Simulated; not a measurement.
# Si4Ir4Ho2, PBE: a self-consistent calculation at fixed positions

Program: an electronic-structure code (development build), plane waves with its own PAW datasets. The cell matches entry 1539465 of the Crystallography Open Database, at 1.004 times its volume per atom.

## Input

Lengths are in Å, energies in eV and positions fractional. Keys for the starting density, mixing and convergence are left out.

```yaml
crystal:
  lattice:
    - [0.0, 0.0, 9.72016475]
    - [-4.04748181, 4.04748181, 0.0]
    - [2.0237409, 2.0237409, -4.86008237]
  atoms:
    - { symbol: Si, position: [0.375, 0.0, 0.0] }
    - { symbol: Si, position: [0.875, 0.5, 0.0] }
    - { symbol: Si, position: [0.125, 0.5, 0.0] }
    - { symbol: Si, position: [0.625, 0.0, 0.0] }
    - { symbol: Ir, position: [0.0, 0.75, 0.5], spin: 1.0 }
    - { symbol: Ir, position: [0.5, 0.25, 0.5], spin: -1.0 }
    - { symbol: Ir, position: [0.0, 0.25, 0.5], spin: 1.0 }
    - { symbol: Ir, position: [0.5, 0.75, 0.5], spin: -1.0 }
    - { symbol: Ho, position: [0.0, 0.0, 0.0], spin: 4.0 }
    - { symbol: Ho, position: [0.5, 0.5, 0.0], spin: -4.0 }
kpoints:
  mp_grid: { grid: [4, 3, 6], shift: [0.5, 0.0, 0.0] }
magnetization:
  spin_polarized: true
scf:
  occupations: { method: fermi_dirac }
hamiltonian:
  pseudopotentials: { kind: paw }
  xc: pbe
basis:
  ecutwfc: 420
```

## Result

- Free energy: -72933.2650 eV per cell, -7293.3265 eV per atom (its zero depends on the PAW datasets)
- Energy extrapolated to zero smearing: -72933.1612 eV per cell
- Valence electrons: 126
- k-points at the start of the run: 24
- Spin: collinear
- Total spin moment of the cell: about 0.0 μB

Electrons near each atom are the smooth valence density's integral over a sphere (radii in Å: Si 1.40, Ir 1.40, Ho 1.40). The spheres may overlap, only waves up to 11 Å⁻¹ are summed, and the values aren't ionic charges. The spin moments are the program's own, from other spheres that don't overlap.

| Atom | Electrons | Spin moment, μB |
|---|---|---|
| Si 1 | 4.23 | 0.00 |
| Si 2 | 4.23 | 0.00 |
| Si 3 | 4.23 | 0.00 |
| Si 4 | 4.23 | 0.00 |
| Ir 5 | 16.39 | 0.00 |
| Ir 6 | 16.39 | 0.00 |
| Ir 7 | 16.39 | 0.00 |
| Ir 8 | 16.39 | 0.00 |
| Ho 9 | 18.93 | 3.61 |
| Ho 10 | 18.93 | -3.61 |

Long-wave Fourier components of the smooth valence density, as its integral over the cell times exp(-iG·r), in electrons:

| h k l | d, Å | Re | Im |
|---|---|---|---|
| 2 0 -1 | 4.860 | -20.3 | 0.00 |
| 1 1 0 | 3.736 | 25.8 | 0.00 |
| 1 -1 0 | 3.736 | 25.8 | 0.00 |
| 1 1 -1 | 3.736 | 25.8 | 0.00 |
| 1 -1 -1 | 3.736 | 25.8 | 0.00 |
| 0 2 0 | 2.862 | -8.21 | 0.00 |
| 0 0 1 | 2.862 | -8.19 | 0.00 |
| 3 1 -1 | 2.529 | 25.4 | 0.00 |
| 3 -1 -1 | 2.529 | 25.4 | 0.00 |
| 3 1 -2 | 2.529 | 25.4 | 0.00 |
| 3 -1 -2 | 2.529 | 25.4 | 0.00 |
| 2 -2 -1 | 2.466 | 54.7 | 0.00 |
| 2 2 -1 | 2.466 | 54.7 | 0.00 |
| 2 0 0 | 2.466 | 54.7 | 0.00 |

This state isn't known to be the ground state. An open f shell has many self-consistent states, and a run often ends in a higher one.
